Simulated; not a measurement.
# Ba7O8, r2SCAN: a self-consistent calculation at fixed positions

Program: an electronic-structure code (development build), plane waves with its own PAW datasets. The cell is a crystal's, with a point defect. It was generated, and needn't be a real material.

## Input

Lengths are in Å, energies in eV and positions fractional. Keys for the starting density, mixing and convergence are left out.

```yaml
crystal:
  lattice:
    - [0.0, 5.59439042, 5.59439042]
    - [5.59439042, 0.0, 5.59439042]
    - [5.59439042, 5.59439042, 0.0]
  atoms:
    - { symbol: Ba, position: [0.0, 0.0, 0.5] }
    - { symbol: Ba, position: [0.0, 0.5, 0.0] }
    - { symbol: Ba, position: [0.0, 0.5, 0.5] }
    - { symbol: Ba, position: [0.5, 0.0, 0.0] }
    - { symbol: Ba, position: [0.5, 0.0, 0.5] }
    - { symbol: Ba, position: [0.5, 0.5, 0.0] }
    - { symbol: Ba, position: [0.5, 0.5, 0.5] }
    - { symbol: O, position: [0.25, 0.25, 0.25] }
    - { symbol: O, position: [0.250840231, 0.250840231, 0.749159769], spin: 0.3333 }
    - { symbol: O, position: [0.250840231, 0.749159769, 0.250840231], spin: 0.3333 }
    - { symbol: O, position: [0.250840231, 0.749159769, 0.749159769], spin: 0.3333 }
    - { symbol: O, position: [0.749159769, 0.250840231, 0.250840231], spin: 0.3333 }
    - { symbol: O, position: [0.749159769, 0.250840231, 0.749159769], spin: 0.3333 }
    - { symbol: O, position: [0.749159769, 0.749159769, 0.250840231], spin: 0.3333 }
    - { symbol: O, position: [0.75, 0.75, 0.75] }
kpoints:
  mp_grid: { grid: [3, 3, 3], shift: [0.0, 0.0, 0.0] }
magnetization:
  spin_polarized: true
scf:
  occupations: { method: gaussian, width: 0.0234 }
hamiltonian:
  pseudopotentials: { kind: paw }
  xc: r2scan
basis:
  ecutwfc: 500
```

## Result

- Free energy: -46314.9422 eV per cell, -3087.6628 eV per atom (its zero depends on the PAW datasets)
- Energy extrapolated to zero smearing: -46314.9401 eV per cell
- Valence electrons: 118
- k-points at the start of the run: 4
- Spin: collinear
- Total spin moment of the cell: about 2.0 μB

Electrons near each atom are the smooth valence density's integral over a sphere (radii in Å: Ba 1.40, O 0.95). The spheres may overlap, only waves up to 11 Å⁻¹ are summed, and the values aren't ionic charges. The spin moments are the program's own, from other spheres that don't overlap.

| Atom | Electrons | Spin moment, μB |
|---|---|---|
| Ba 1 | 7.38 | -0.01 |
| Ba 2 | 7.38 | -0.01 |
| Ba 3 | 7.38 | -0.01 |
| Ba 4 | 7.38 | -0.01 |
| Ba 5 | 7.38 | -0.01 |
| Ba 6 | 7.38 | -0.01 |
| Ba 7 | 7.38 | 0.04 |
| O 8 | 5.60 | 0.01 |
| O 9 | 5.52 | 0.35 |
| O 10 | 5.52 | 0.35 |
| O 11 | 5.52 | 0.35 |
| O 12 | 5.52 | 0.35 |
| O 13 | 5.52 | 0.35 |
| O 14 | 5.52 | 0.35 |
| O 15 | 5.60 | 0.01 |

Long-wave Fourier components of the smooth valence density, as its integral over the cell times exp(-iG·r), in electrons:

| h k l | d, Å | Re | Im |
|---|---|---|---|
| 0 0 1 | 6.460 | -7.64 | 0.00 |
| 0 1 0 | 6.460 | -7.64 | 0.00 |
| 1 0 0 | 6.460 | -7.64 | 0.00 |
| 1 1 1 | 6.460 | -7.64 | 0.00 |
| 0 1 1 | 5.594 | -7.04 | 0.00 |
| 1 0 1 | 5.594 | -7.04 | 0.00 |
| 1 1 0 | 5.594 | -7.04 | 0.00 |
| 0 1 -1 | 3.956 | -5.01 | 0.00 |
| 1 0 -1 | 3.956 | -5.01 | 0.00 |
| 1 1 2 | 3.956 | -5.01 | 0.00 |
| 1 -1 0 | 3.956 | -5.01 | 0.00 |
| 1 2 1 | 3.956 | -5.01 | 0.00 |
| 2 1 1 | 3.956 | -5.01 | 0.00 |
| 0 1 2 | 3.373 | -4.06 | 0.00 |

This state isn't known to be the ground state.
